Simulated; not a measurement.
# Mn2Cr4S8, r2SCAN: a self-consistent calculation at fixed positions

Program: an electronic-structure code (development build), plane waves with its own PAW datasets. The cell is strained, with displaced atoms. It was generated, and needn't be a real material.

## Input

Lengths are in Å, energies in eV and positions fractional. Keys for the starting density, mixing and convergence are left out.

```yaml
crystal:
  lattice:
    - [0.005809, 5.082394, 5.081681]
    - [5.035834, 0.01922, 5.06827]
    - [5.054772, 5.087921, 0.000282]
  atoms:
    - { symbol: Mn, position: [0.982168, 0.991486, 0.023007] }
    - { symbol: Mn, position: [0.237359, 0.237624, 0.283859] }
    - { symbol: Cr, position: [0.667225, 0.597584, 0.613642] }
    - { symbol: Cr, position: [0.128357, 0.595256, 0.644139] }
    - { symbol: Cr, position: [0.617315, 0.6464, 0.130327] }
    - { symbol: Cr, position: [0.634419, 0.074411, 0.678148] }
    - { symbol: S, position: [0.39502, 0.393655, 0.368567] }
    - { symbol: S, position: [0.4036, 0.8642, 0.875527] }
    - { symbol: S, position: [0.349771, 0.415399, 0.83369] }
    - { symbol: S, position: [0.872834, 0.410012, 0.820752] }
    - { symbol: S, position: [0.84986, 0.370685, 0.398833] }
    - { symbol: S, position: [0.838544, 0.891234, 0.894299] }
    - { symbol: S, position: [0.370258, 0.853933, 0.397059] }
    - { symbol: S, position: [0.864909, 0.836781, 0.411036] }
kpoints:
  mp_grid: { grid: [3, 3, 3], shift: [0.0, 0.0, 0.0] }
magnetization:
  spin_polarized: false
scf:
  occupations: { method: gaussian, width: 0.166 }
  lower_state_search: "off"
hamiltonian:
  pseudopotentials: { kind: paw }
  xc: r2scan
basis:
  ecutwfc: 500
```

## Result

- Free energy: -28585.3118 eV per cell, -2041.8080 eV per atom (its zero depends on the PAW datasets)
- Energy extrapolated to zero smearing: -28585.1580 eV per cell
- Valence electrons: 134
- k-points at the start of the run: 14
- Spin: not polarised

Electrons near each atom are the smooth valence density's integral over a sphere (radii in Å: Mn 1.40, Cr 1.40, S 1.32). The spheres may overlap, only waves up to 11 Å⁻¹ are summed, and the values aren't ionic charges.

| Atom | Electrons |
|---|---|
| Mn 1 | 14.47 |
| Mn 2 | 14.41 |
| Cr 3 | 13.74 |
| Cr 4 | 13.58 |
| Cr 5 | 13.29 |
| Cr 6 | 13.44 |
| S 7 | 5.36 |
| S 8 | 5.42 |
| S 9 | 5.45 |
| S 10 | 5.56 |
| S 11 | 5.47 |
| S 12 | 5.60 |
| S 13 | 5.42 |
| S 14 | 5.49 |

Long-wave Fourier components of the smooth valence density, as the integral over the cell of the density times exp(-iG·r), in electrons:

| h k l | d, Å | Re | Im |
|---|---|---|---|
| 1 1 1 | 5.857 | -5.56 | -3.65 |
| 0 0 1 | 5.857 | -6.88 | 7.91 |
| 1 0 0 | 5.848 | -2.59 | 9.41 |
| 0 1 0 | 5.828 | -5.35 | 8.80 |
| 1 0 1 | 5.075 | -6.10 | 2.51 |
| 1 1 0 | 5.075 | -7.44 | -0.49 |
| 0 1 1 | 5.042 | 8.13 | 0.62 |
| 2 1 1 | 3.594 | 23.1 | 5.37 |
| 1 1 2 | 3.586 | 21.4 | -7.82 |
| 0 1 -1 | 3.584 | 25.0 | 5.87 |
| 1 0 -1 | 3.582 | 20.8 | 2.69 |
| 1 2 1 | 3.572 | 22.4 | -1.16 |
| 1 -1 0 | 3.568 | 22.1 | 5.99 |
| 2 1 2 | 3.064 | 20.0 | -22.4 |

This state isn't known to be the ground state. Spin polarisation was switched off, and a magnetic state may lie much lower.
